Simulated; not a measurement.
# Fe2Yb4S8, r2SCAN: a self-consistent calculation at fixed positions

Program: an electronic-structure code (development build), plane waves with its own PAW datasets. The cell is disordered. It was generated, and needn't be a real material.

## Input

Lengths are in Å, energies in eV and positions fractional. Keys for the starting density, mixing and convergence are left out.

```yaml
crystal:
  lattice:
    - [6.956822, 0.224151, -0.630695]
    - [0.300661, 7.573471, 0.000237]
    - [0.100539, -0.908058, 6.912698]
  atoms:
    - { symbol: Fe, position: [0.684861, 0.288483, 0.03933] }
    - { symbol: Fe, position: [0.026596, 0.625212, 0.990759] }
    - { symbol: Yb, position: [0.364034, 0.582969, 0.680874] }
    - { symbol: Yb, position: [0.59697, 0.716149, 0.156375] }
    - { symbol: Yb, position: [0.258854, 0.114843, 0.586872] }
    - { symbol: Yb, position: [0.90736, 0.443211, 0.443922] }
    - { symbol: S, position: [0.420057, 0.042337, 0.989378] }
    - { symbol: S, position: [0.287869, 0.465895, 0.239106] }
    - { symbol: S, position: [0.815737, 0.043732, 0.347884] }
    - { symbol: S, position: [0.8415, 0.962729, 0.89354] }
    - { symbol: S, position: [0.624398, 0.868391, 0.59088] }
    - { symbol: S, position: [0.128848, 0.167903, 0.162795] }
    - { symbol: S, position: [0.676735, 0.210612, 0.651403] }
    - { symbol: S, position: [0.981849, 0.828207, 0.576669] }
kpoints:
  mp_grid: { grid: [3, 3, 3], shift: [0.0, 0.0, 0.5] }
magnetization:
  spin_polarized: false
scf:
  occupations: { method: fermi_dirac, width: 0.0479 }
  lower_state_search: standard
hamiltonian:
  pseudopotentials: { kind: paw }
  xc: r2scan
basis:
  ecutwfc: 500
```

## Result

- Free energy: -71437.4555 eV per cell, -5102.6754 eV per atom (its zero depends on the PAW datasets)
- Energy extrapolated to zero smearing: -71437.3744 eV per cell
- Valence electrons: 176
- k-points at the start of the run: 14
- Spin: not polarised

Electrons near each atom are the smooth valence density's integral over a sphere (radii in Å: Fe 1.40, Yb 1.40, S 1.32). The spheres may overlap, only waves up to 11 Å⁻¹ are summed, and the values aren't ionic charges.

| Atom | Electrons |
|---|---|
| Fe 1 | 14.96 |
| Fe 2 | 14.89 |
| Yb 3 | 21.89 |
| Yb 4 | 21.90 |
| Yb 5 | 21.89 |
| Yb 6 | 21.92 |
| S 7 | 5.13 |
| S 8 | 5.14 |
| S 9 | 5.10 |
| S 10 | 5.02 |
| S 11 | 5.24 |
| S 12 | 5.04 |
| S 13 | 5.20 |
| S 14 | 5.19 |

Long-wave Fourier components of the smooth valence density, as its integral over the cell times exp(-iG·r), in electrons:

| h k l | d, Å | Re | Im |
|---|---|---|---|
| 0 1 0 | 7.501 | -22.1 | 2.43 |
| 1 0 0 | 6.954 | -4.65 | 4.08 |
| 0 0 1 | 6.897 | -9.64 | 1.79 |
| 0 1 -1 | 5.425 | -4.16 | 8.17 |
| 1 1 0 | 5.265 | -10.0 | -15.6 |
| 1 0 -1 | 5.080 | -42.0 | 26.6 |
| 1 -1 0 | 4.949 | -5.91 | 5.78 |
| 0 1 1 | 4.788 | -0.05 | 23.5 |
| 1 0 1 | 4.732 | 18.2 | 15.3 |
| 1 1 -1 | 4.502 | 32.8 | 4.22 |
| 1 -1 1 | 4.083 | -1.17 | -1.00 |
| 1 -1 -1 | 3.962 | -10.4 | -1.60 |
| 1 1 1 | 3.926 | -10.1 | 36.1 |
| 0 2 0 | 3.751 | 2.81 | -35.0 |

This state isn't known to be the ground state.
